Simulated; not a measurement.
# CdCrF6, a composed functional: a self-consistent calculation at fixed positions

Program: an electronic-structure code (development build), plane waves with its own PAW datasets. The cell is strained, with displaced atoms. It was generated, and needn't be a real material.

## Input

Lengths are in Å, energies in eV and positions fractional. Keys for the starting density, mixing and convergence are left out.

```yaml
crystal:
  lattice:
    - [2.562912, 4.416294, 0.006476]
    - [-2.562859, 4.416263, -0.00034]
    - [0.006203, -2.940952, 4.685792]
  atoms:
    - { symbol: Cd, position: [0.493232, 0.484883, 0.47315] }
    - { symbol: Cr, position: [0.987908, 0.011712, 0.977557] }
    - { symbol: F, position: [0.207893, 0.640901, 0.781792] }
    - { symbol: F, position: [0.922114, 0.237407, 0.790494] }
    - { symbol: F, position: [0.635101, 0.949489, 0.788823] }
    - { symbol: F, position: [0.775989, 0.364671, 0.24595] }
    - { symbol: F, position: [0.092129, 0.788547, 0.246282] }
    - { symbol: F, position: [0.371466, 0.096963, 0.239934] }
kpoints:
  mp_grid: { grid: [4, 4, 4], shift: [0.5, 0.5, 0.5] }
magnetization:
  spin_polarized: false
scf:
  occupations: { method: fermi_dirac, width: 0.045 }
  lower_state_search: "off"
hamiltonian:
  pseudopotentials: { kind: paw }
  xc: { exchange: r2scan, correlation: pbesol }
basis:
  ecutwfc: 500
```

## Result

- Free energy: -16532.7385 eV per cell, -2066.5923 eV per atom (its zero depends on the PAW datasets)
- Energy extrapolated to zero smearing: -16532.6846 eV per cell
- Valence electrons: 76
- k-points at the start of the run: 32
- Spin: not polarised

Electrons near each atom are the smooth valence density's integral over a sphere (radii in Å: Cd 1.40, Cr 1.40, F 0.96). The spheres may overlap, only waves up to 11 Å⁻¹ are summed, and the values aren't ionic charges.

| Atom | Electrons |
|---|---|
| Cd 1 | 18.76 |
| Cr 2 | 15.32 |
| F 3 | 6.76 |
| F 4 | 6.79 |
| F 5 | 6.77 |
| F 6 | 6.78 |
| F 7 | 6.75 |
| F 8 | 6.78 |

Long-wave Fourier components of the smooth valence density, as its integral over the cell times exp(-iG·r), in electrons:

| h k l | d, Å | Re | Im |
|---|---|---|---|
| 0 0 1 | 4.688 | 0.01 | -1.89 |
| 1 0 0 | 4.232 | -0.19 | -0.07 |
| 0 1 0 | 4.226 | -0.10 | -3.91 |
| 1 1 -1 | 4.212 | -0.35 | 0.21 |
| 0 1 -1 | 3.753 | 28.8 | -3.47 |
| 1 0 -1 | 3.745 | 28.8 | -3.05 |
| 1 1 0 | 3.742 | 29.0 | 3.26 |
| 1 0 1 | 2.759 | 18.6 | 5.77 |
| 0 1 1 | 2.753 | 19.3 | 3.51 |
| 1 1 -2 | 2.749 | 18.3 | -6.59 |
| 1 -1 0 | 2.563 | 4.95 | -0.56 |
| 2 1 -1 | 2.553 | 6.44 | 0.10 |
| 1 2 -1 | 2.553 | 7.64 | 0.14 |
| 0 1 -2 | 2.377 | -6.99 | 0.28 |

This state isn't known to be the ground state.
